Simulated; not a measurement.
# Hg2La2Os2Se6, a composed functional: a self-consistent calculation at fixed positions

Program: an electronic-structure code (development build), plane waves with its own PAW datasets. The cell is a known structure type with other elements put in, at an estimated volume. It was generated, and needn't be a real material.

## Input

Lengths are in Å, energies in eV and positions fractional. Keys for the starting density, mixing and convergence are left out.

```yaml
crystal:
  lattice:
    - [4.16090167, 0.0, 0.0]
    - [2.08045033, -7.43628108, 0.0]
    - [0.0, 0.0, -10.78494488]
  atoms:
    - { symbol: Hg, position: [0.45581, 0.08838, 0.75] }
    - { symbol: Hg, position: [0.54419, 0.91162, 0.25] }
    - { symbol: La, position: [0.0, 0.0, 0.0] }
    - { symbol: La, position: [0.0, 0.0, 0.5] }
    - { symbol: Os, position: [0.74254, 0.51492, 0.75] }
    - { symbol: Os, position: [0.25746, 0.48508, 0.25] }
    - { symbol: Se, position: [0.37349, 0.25302, 0.9474] }
    - { symbol: Se, position: [0.62651, 0.74698, 0.4474] }
    - { symbol: Se, position: [0.62651, 0.74698, 0.0526] }
    - { symbol: Se, position: [0.37349, 0.25302, 0.5526] }
    - { symbol: Se, position: [0.06187, 0.87626, 0.75] }
    - { symbol: Se, position: [0.93813, 0.12374, 0.25] }
kpoints:
  mp_grid: { grid: [5, 3, 2], shift: [0.0, 0.0, 0.5] }
magnetization:
  spin_polarized: false
scf:
  occupations: { method: fermi_dirac }
  lower_state_search: "off"
hamiltonian:
  pseudopotentials: { kind: paw }
  xc: { exchange: r2scan, correlation: pbe }
basis:
  ecutwfc: 500
```

## Result

- Free energy: -95829.7838 eV per cell, -7985.8153 eV per atom (its zero depends on the PAW datasets)
- Energy extrapolated to zero smearing: -95829.5595 eV per cell
- Valence electrons: 190
- k-points at the start of the run: 8
- Spin: not polarised

Electrons near each atom are the smooth valence density's integral over a sphere (radii in Å: Hg 1.40, La 1.40, Os 1.40, Se 1.40). The spheres may overlap, only waves up to 11 Å⁻¹ are summed, and the values aren't ionic charges.

| Atom | Electrons |
|---|---|
| Hg 1 | 18.83 |
| Hg 2 | 18.83 |
| La 3 | 8.30 |
| La 4 | 8.30 |
| Os 5 | 14.08 |
| Os 6 | 14.08 |
| Se 7 | 15.18 |
| Se 8 | 15.18 |
| Se 9 | 15.18 |
| Se 10 | 15.18 |
| Se 11 | 15.21 |
| Se 12 | 15.21 |

Long-wave Fourier components of the smooth valence density, as its integral over the cell times exp(-iG·r), in electrons:

| h k l | d, Å | Re | Im |
|---|---|---|---|
| 0 1 0 | 7.436 | 40.5 | 0.00 |
| 0 1 1 | 6.122 | 14.5 | 0.00 |
| 0 1 -1 | 6.122 | -14.5 | 0.00 |
| 0 0 2 | 5.393 | -28.4 | 0.00 |
| 0 1 2 | 4.365 | -9.47 | 0.00 |
| 0 1 -2 | 4.365 | -9.47 | 0.00 |
| 1 0 0 | 4.007 | -30.4 | 0.00 |
| 1 1 0 | 4.007 | -30.4 | 0.00 |
| 1 0 1 | 3.756 | 7.04 | 0.00 |
| 1 0 -1 | 3.756 | -7.04 | 0.00 |
| 1 1 1 | 3.756 | -7.05 | 0.00 |
| 1 1 -1 | 3.756 | 7.05 | 0.00 |
| 0 2 0 | 3.718 | -3.77 | 0.00 |
| 0 2 1 | 3.515 | 4.38 | 0.00 |

This state isn't known to be the ground state.
